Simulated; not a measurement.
# Zn2CaP2, r2SCAN: a self-consistent calculation at fixed positions

Program: an electronic-structure code (development build), plane waves with its own PAW datasets. The cell is a known structure type with other elements put in, then strained and with its atoms displaced. It was generated, and needn't be a real material.

## Input

Lengths are in Å, energies in eV and positions fractional. Keys for the starting density, mixing and convergence are left out.

```yaml
crystal:
  lattice:
    - [4.388276, -0.022032, 0.081868]
    - [-2.213218, 3.468755, -0.087558]
    - [0.137595, -0.090484, 6.939897]
  atoms:
    - { symbol: Zn, position: [0.317058, 0.645343, 0.662982] }
    - { symbol: Zn, position: [0.539849, 0.237661, 0.362681] }
    - { symbol: Ca, position: [0.954237, 0.96736, 0.971145] }
    - { symbol: P, position: [0.288444, 0.670299, 0.284033] }
    - { symbol: P, position: [0.634456, 0.366613, 0.745998] }
kpoints:
  mp_grid: { grid: [5, 5, 3], shift: [0.5, 0.0, 0.0] }
magnetization:
  spin_polarized: false
scf:
  occupations: { method: cold, width: 0.0242 }
  lower_state_search: "off"
hamiltonian:
  pseudopotentials: { kind: paw }
  xc: r2scan
basis:
  ecutwfc: 500
```

## Result

- Free energy: -9993.9933 eV per cell, -1998.7987 eV per atom (its zero depends on the PAW datasets)
- Energy extrapolated to zero smearing: -9993.9933 eV per cell
- Valence electrons: 44
- k-points at the start of the run: 38
- Spin: not polarised

Electrons near each atom are the smooth valence density's integral over a sphere (radii in Å: Zn 1.40, Ca 1.40, P 1.39). The spheres may overlap, only waves up to 11 Å⁻¹ are summed, and the values aren't ionic charges.

| Atom | Electrons |
|---|---|
| Zn 1 | 11.25 |
| Zn 2 | 11.45 |
| Ca 3 | 8.46 |
| P 4 | 4.75 |
| P 5 | 4.66 |

Long-wave Fourier components of the smooth valence density, as its integral over the cell times exp(-iG·r), in electrons:

| h k l | d, Å | Re | Im |
|---|---|---|---|
| 0 0 1 | 6.934 | -5.44 | 2.63 |
| 1 -1 0 | 3.720 | -3.17 | -0.96 |
| 1 0 0 | 3.687 | -8.99 | -4.90 |
| 0 0 2 | 3.467 | -4.33 | 4.07 |
| 0 1 0 | 3.457 | -1.48 | -0.20 |
| 1 -1 1 | 3.343 | 1.02 | 2.70 |
| 1 0 1 | 3.280 | 17.6 | 8.34 |
| 1 0 -1 | 3.231 | 8.49 | 1.33 |
| 1 -1 -1 | 3.216 | 19.5 | 0.56 |
| 0 1 -1 | 3.127 | 17.4 | 7.26 |
| 0 1 1 | 3.062 | -1.49 | -1.58 |
| 1 -1 2 | 2.597 | 20.4 | 1.04 |
| 1 0 2 | 2.549 | -0.10 | 1.36 |
| 1 0 -2 | 2.503 | 15.8 | 7.22 |

This state isn't known to be the ground state.
